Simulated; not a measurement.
# Na2Mn2F8I, a composed functional: a self-consistent calculation at fixed positions

Program: an electronic-structure code (development build), plane waves with its own PAW datasets. The cell is a crystal's, with a point defect. It was generated, and needn't be a real material.

## Input

Lengths are in Å, energies in eV and positions fractional. Keys for the starting density, mixing and convergence are left out.

```yaml
crystal:
  lattice:
    - [6.269041, 0.001821, 0.019361]
    - [0.001548, 5.341639, -0.005866]
    - [-1.985017, -0.007128, 6.016138]
  atoms:
    - { symbol: Na, position: [0.509007, 0.517189, 0.022375] }
    - { symbol: Na, position: [0.480616, 0.00051, 0.510469] }
    - { symbol: Mn, position: [0.03402, 0.500447, 0.521564] }
    - { symbol: Mn, position: [0.991685, 0.037054, 0.995041] }
    - { symbol: F, position: [0.887726, 0.766861, 0.670274] }
    - { symbol: F, position: [0.139088, 0.24863, 0.855201] }
    - { symbol: F, position: [0.124093, 0.233842, 0.318759] }
    - { symbol: F, position: [0.879207, 0.734958, 0.151141] }
    - { symbol: F, position: [0.29575, 0.629934, 0.591824] }
    - { symbol: F, position: [0.706437, 0.130069, 0.88978] }
    - { symbol: F, position: [0.713862, 0.359388, 0.41117] }
    - { symbol: F, position: [0.282462, 0.82988, 0.112618] }
    - { symbol: I, position: [0.626822, 0.479558, 0.592831] }
kpoints:
  mp_grid: { grid: [3, 4, 3], shift: [0.0, 0.0, 0.0] }
magnetization:
  spin_polarized: false
scf:
  occupations: { method: gaussian, width: 0.0114 }
  lower_state_search: "off"
hamiltonian:
  pseudopotentials: { kind: paw }
  xc: { exchange: slater, correlation: pbe }
basis:
  ecutwfc: 420
```

## Result

- Free energy: -24099.8337 eV per cell, -1853.8334 eV per atom (its zero depends on the PAW datasets)
- Energy extrapolated to zero smearing: -24099.8318 eV per cell
- Valence electrons: 121
- k-points at the start of the run: 19
- Spin: not polarised

Electrons near each atom are the smooth valence density's integral over a sphere (radii in Å: Na 1.40, Mn 1.40, F 0.96, I 1.40). The spheres may overlap, only waves up to 11 Å⁻¹ are summed, and the values aren't ionic charges.

| Atom | Electrons |
|---|---|
| Na 1 | 8.20 |
| Na 2 | 8.36 |
| Mn 3 | 15.00 |
| Mn 4 | 14.92 |
| F 5 | 6.64 |
| F 6 | 6.62 |
| F 7 | 6.58 |
| F 8 | 6.57 |
| F 9 | 6.76 |
| F 10 | 6.69 |
| F 11 | 7.11 |
| F 12 | 6.61 |
| I 13 | 16.72 |

Long-wave Fourier components of the smooth valence density, as its integral over the cell times exp(-iG·r), in electrons:

| h k l | d, Å | Re | Im |
|---|---|---|---|
| 0 0 1 | 6.022 | -11.0 | 9.22 |
| 1 0 0 | 5.959 | 12.6 | 6.58 |
| 0 1 0 | 5.342 | -14.3 | -3.00 |
| 1 0 -1 | 5.101 | 16.6 | -0.51 |
| 0 1 -1 | 4.000 | 28.4 | 5.19 |
| 0 1 1 | 3.992 | 31.7 | -5.71 |
| 1 -1 0 | 3.978 | 6.71 | -4.24 |
| 1 1 0 | 3.977 | 11.5 | -7.53 |
| 1 0 1 | 3.700 | 2.62 | -6.21 |
| 1 1 -1 | 3.692 | 30.6 | -0.49 |
| 1 -1 -1 | 3.686 | 31.0 | 8.18 |
| 1 0 -2 | 3.103 | -4.07 | -4.83 |
| 2 0 -1 | 3.077 | -4.90 | 9.05 |
| 1 -1 1 | 3.044 | 23.1 | 10.6 |

This state isn't known to be the ground state.
